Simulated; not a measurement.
# Na2O6MnTa, r2SCAN +U: a self-consistent calculation at fixed positions

Program: an electronic-structure code (development build), plane waves with its own PAW datasets. The cell is a known structure type with other elements put in, then strained and with its atoms displaced. It was generated, and needn't be a real material.

## Input

Lengths are in Å, energies in eV and positions fractional. Keys for the starting density, mixing and convergence are left out.

```yaml
crystal:
  lattice:
    - [-0.140745, 3.869634, 3.844782]
    - [3.784045, -0.173349, 3.877385]
    - [3.717721, 3.835914, -0.107025]
  atoms:
    - { symbol: Na, position: [0.250592, 0.254075, 0.238421] }
    - { symbol: Na, position: [0.741055, 0.753603, 0.760313] }
    - { symbol: O, position: [0.751459, 0.254925, 0.246135] }
    - { symbol: O, position: [0.247231, 0.763798, 0.242946] }
    - { symbol: O, position: [0.237176, 0.76667, 0.748136] }
    - { symbol: O, position: [0.734426, 0.245768, 0.764441] }
    - { symbol: O, position: [0.24749, 0.24693, 0.749686] }
    - { symbol: O, position: [0.746391, 0.761663, 0.244516] }
    - { symbol: Mn, position: [0.00712, 0.993286, 0.998572] }
    - { symbol: Ta, position: [0.499015, 0.507879, 0.503382] }
kpoints:
  mp_grid: { grid: [4, 4, 4], shift: [0.0, 0.0, 0.5] }
magnetization:
  spin_polarized: false
scf:
  occupations: { method: methfessel_paxton, width: 0.0658 }
  lower_state_search: "off"
hamiltonian:
  pseudopotentials: { kind: paw }
  xc: r2scan
  hubbard:
    projectors: all-electron-ortho-atomic
    sites: [{ species: Mn, l: d, u: 7.31, j: 0.75 }]
total_charge: 2
basis:
  ecutwfc: 500
```

## Result

- Free energy: -20247.1837 eV per cell, -2024.7184 eV per atom (its zero depends on the PAW datasets)
- Energy extrapolated to zero smearing: -20247.1841 eV per cell
- Valence electrons: 80
- k-points at the start of the run: 32
- Spin: not polarised

Electrons near each atom are the smooth valence density's integral over a sphere (radii in Å: Na 1.40, O 0.95, Mn 1.40, Ta 1.40). The spheres may overlap, only waves up to 11 Å⁻¹ are summed, and the values aren't ionic charges.

| Atom | Electrons |
|---|---|
| Na 1 | 8.17 |
| Na 2 | 8.17 |
| O 3 | 5.56 |
| O 4 | 5.54 |
| O 5 | 5.64 |
| O 6 | 5.54 |
| O 7 | 5.53 |
| O 8 | 5.57 |
| Mn 9 | 15.33 |
| Ta 10 | 11.77 |

Eigenvalues of the Hubbard occupation matrices (for one spin):

- Mn 9 3d: 0.17 0.27 0.28 0.78 0.96

Long-wave Fourier components of the smooth valence density, as its integral over the cell times exp(-iG·r), in electrons:

| h k l | d, Å | Re | Im |
|---|---|---|---|
| 0 1 0 | 4.594 | 4.64 | 0.91 |
| 1 0 0 | 4.548 | 2.69 | -0.62 |
| 0 0 1 | 4.491 | 5.18 | 0.29 |
| 1 1 1 | 4.330 | 2.60 | 0.66 |
| 1 0 1 | 3.933 | 15.1 | -0.41 |
| 1 1 0 | 3.912 | 15.0 | -0.39 |
| 0 1 1 | 3.817 | 14.7 | 0.20 |
| 0 1 -1 | 2.825 | 20.3 | -0.48 |
| 1 -1 0 | 2.816 | 20.2 | -1.11 |
| 1 0 -1 | 2.761 | 19.8 | 0.42 |
| 2 1 1 | 2.725 | 19.7 | -0.88 |
| 1 2 1 | 2.704 | 19.6 | 0.19 |
| 1 1 2 | 2.668 | 19.3 | 0.14 |
| 1 -1 1 | 2.420 | 4.81 | -0.81 |

This state isn't known to be the ground state.
